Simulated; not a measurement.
# Rb2F6V, PBE +U: a self-consistent calculation at fixed positions

Program: an electronic-structure code (development build), plane waves with its own PAW datasets. The cell is a crystal's, with a point defect. It was generated, and needn't be a real material.

## Input

Lengths are in Å, energies in eV and positions fractional. Keys for the starting density, mixing and convergence are left out.

```yaml
crystal:
  lattice:
    - [-0.008089, 4.395403, 4.48879]
    - [4.559689, -0.016188, 4.496889]
    - [4.520723, 4.364536, 0.022778]
  atoms:
    - { symbol: Rb, position: [0.248663, 0.27414, 0.224251], spin: 0.0 }
    - { symbol: Rb, position: [0.750534, 0.782827, 0.712208], spin: 0.0 }
    - { symbol: F, position: [0.753036, 0.259601, 0.222334], spin: 0.0 }
    - { symbol: F, position: [0.233539, 0.764711, 0.253083], spin: 0.0 }
    - { symbol: F, position: [0.214561, 0.72289, 0.779027], spin: 0.0 }
    - { symbol: F, position: [0.777609, 0.25442, 0.789457], spin: 0.0 }
    - { symbol: F, position: [0.174808, 0.231889, 0.798881], spin: 0.0 }
    - { symbol: F, position: [0.798412, 0.774433, 0.26535], spin: 0.0 }
    - { symbol: V, position: [0.004983, 0.990798, 0.001464], spin: 2.0 }
kpoints:
  mp_grid: { grid: [4, 4, 4], shift: [0.5, 0.5, 0.5] }
magnetization:
  spin_polarized: true
scf:
  occupations: { method: gaussian, width: 0.0571 }
hamiltonian:
  pseudopotentials: { kind: paw }
  xc: pbe
  hubbard:
    projectors: all-electron-ortho-atomic
    sites: [{ species: V, l: d, u_eff: 6.38 }]
total_charge: -2
basis:
  ecutwfc: 420
```

## Result

- Free energy: -14294.8360 eV per cell, -1588.3151 eV per atom (its zero depends on the PAW datasets)
- Energy extrapolated to zero smearing: -14294.8360 eV per cell
- Valence electrons: 75
- k-points at the start of the run: 32
- Spin: collinear
- Total spin moment of the cell: about 3.0 μB

Electrons near each atom are the smooth valence density's integral over a sphere (radii in Å: Rb 1.40, F 0.96, V 1.40). The spheres may overlap, only waves up to 11 Å⁻¹ are summed, and the values aren't ionic charges. The spin moments are the program's own, from other spheres that don't overlap.

| Atom | Electrons | Spin moment, μB |
|---|---|---|
| Rb 1 | 7.48 | 0.00 |
| Rb 2 | 7.49 | 0.00 |
| F 3 | 6.70 | 0.00 |
| F 4 | 6.71 | 0.01 |
| F 5 | 6.70 | 0.00 |
| F 6 | 6.75 | 0.01 |
| F 7 | 6.78 | 0.02 |
| F 8 | 6.77 | 0.02 |
| V 9 | 12.82 | 2.04 |

Eigenvalues of the Hubbard occupation matrices (spin up; spin down):

- V 9 3d: 0.09 0.14 0.99 0.99 1.00; 0.03 0.04 0.04 0.08 0.12

Long-wave Fourier components of the smooth valence density, as its integral over the cell times exp(-iG·r), in electrons:

| h k l | d, Å | Re | Im |
|---|---|---|---|
| 0 1 0 | 5.185 | 11.7 | 0.43 |
| 1 0 0 | 5.174 | 19.3 | 0.19 |
| 1 1 1 | 5.160 | 18.2 | -1.36 |
| 0 0 1 | 5.126 | 15.4 | -0.71 |
| 0 1 1 | 4.544 | 10.6 | -5.75 |
| 1 1 0 | 4.481 | 12.5 | 2.43 |
| 1 0 1 | 4.388 | 11.3 | -0.92 |
| 1 2 1 | 3.202 | 7.71 | -4.77 |
| 1 0 -1 | 3.180 | 8.29 | -4.86 |
| 1 -1 0 | 3.173 | 5.77 | 1.15 |
| 2 1 1 | 3.140 | 10.1 | 6.17 |
| 1 1 2 | 3.140 | 6.22 | 0.56 |
| 0 1 -1 | 3.130 | 5.55 | -4.84 |
| 0 2 1 | 2.740 | 9.43 | 0.65 |

This state isn't known to be the ground state.
